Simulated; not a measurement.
# ReNiO5SSr2, a composed functional: a self-consistent calculation at fixed positions

Program: an electronic-structure code (development build), plane waves with its own PAW datasets. The cell is a crystal's, with a point defect. It was generated, and needn't be a real material.

## Input

Lengths are in Å, energies in eV and positions fractional. Keys for the starting density, mixing and convergence are left out.

```yaml
crystal:
  lattice:
    - [-0.029608, 5.827061, -0.018667]
    - [5.880621, -0.029608, -0.020364]
    - [2.940045, 2.912053, -4.242013]
  atoms:
    - { symbol: Re, position: [0.510429, 0.50785, 0.007119] }
    - { symbol: Ni, position: [0.010342, 0.989586, 0.994122] }
    - { symbol: O, position: [0.241933, 0.306597, 0.993856] }
    - { symbol: O, position: [0.304023, 0.773828, 0.992506] }
    - { symbol: O, position: [0.775714, 0.694084, 0.007116] }
    - { symbol: S, position: [0.693794, 0.195205, 0.025323] }
    - { symbol: O, position: [0.252733, 0.220923, 0.525825] }
    - { symbol: O, position: [0.742233, 0.730244, 0.515976] }
    - { symbol: Sr, position: [0.751861, 0.240834, 0.527495] }
    - { symbol: Sr, position: [0.259414, 0.758143, 0.470413] }
kpoints:
  mp_grid: { grid: [2, 2, 3], shift: [0, 0, 0] }
magnetization:
  spin_polarized: false
scf:
  occupations: { method: gaussian, width: 0.0135 }
hamiltonian:
  pseudopotentials: { kind: paw }
  xc: { preset: r2scan0, exx: 0.121 }
basis:
  ecutwfc: 500
```

## Result

The hybrid ran on the mesh above. Its free energy and density were then corrected to a 4×4×4 mesh, by adding the change that an r2SCAN run showed between the two meshes.

- Free energy: -27582.9565 eV per cell, -2758.2956 eV per atom (its zero depends on the PAW datasets)
- Valence electrons: 89
- k-points at the start of the run: 8
- Spin: not polarised

Electrons near each atom are the smooth valence density's integral over a sphere (radii in Å: Re 1.40, Ni 1.38, O 0.95, S 1.32, Sr 1.40). The spheres may overlap, only waves up to 11 Å⁻¹ are summed, and the values aren't ionic charges.

| Atom | Electrons |
|---|---|
| Re 1 | 14.11 |
| Ni 2 | 17.59 |
| O 3 | 5.64 |
| O 4 | 5.69 |
| O 5 | 5.70 |
| S 6 | 5.94 |
| O 7 | 5.62 |
| O 8 | 5.62 |
| Sr 9 | 7.99 |
| Sr 10 | 8.03 |

Long-wave Fourier components of the smooth valence density, as its integral over the cell times exp(-iG·r), in electrons:

| h k l | d, Å | Re | Im |
|---|---|---|---|
| 0 1 1 | 4.841 | 4.27 | 3.66 |
| 1 0 1 | 4.810 | 2.30 | -0.21 |
| 0 1 0 | 4.810 | 4.16 | 2.77 |
| 1 0 0 | 4.782 | 1.61 | -1.41 |
| 0 0 1 | 4.222 | 22.6 | 0.98 |
| 1 -1 0 | 4.160 | 23.5 | -2.67 |
| 1 1 1 | 4.118 | 21.4 | 0.09 |
| 1 -1 -1 | 2.964 | 22.3 | -2.21 |
| 1 -1 1 | 2.963 | 22.2 | 0.96 |
| 1 1 2 | 2.962 | 18.7 | -0.07 |
| 0 2 1 | 2.940 | 25.2 | 2.71 |
| 1 1 0 | 2.934 | 18.5 | -2.58 |
| 2 0 1 | 2.913 | 24.3 | -1.87 |
| 0 1 2 | 2.546 | 1.43 | 4.67 |

This state isn't known to be the ground state.
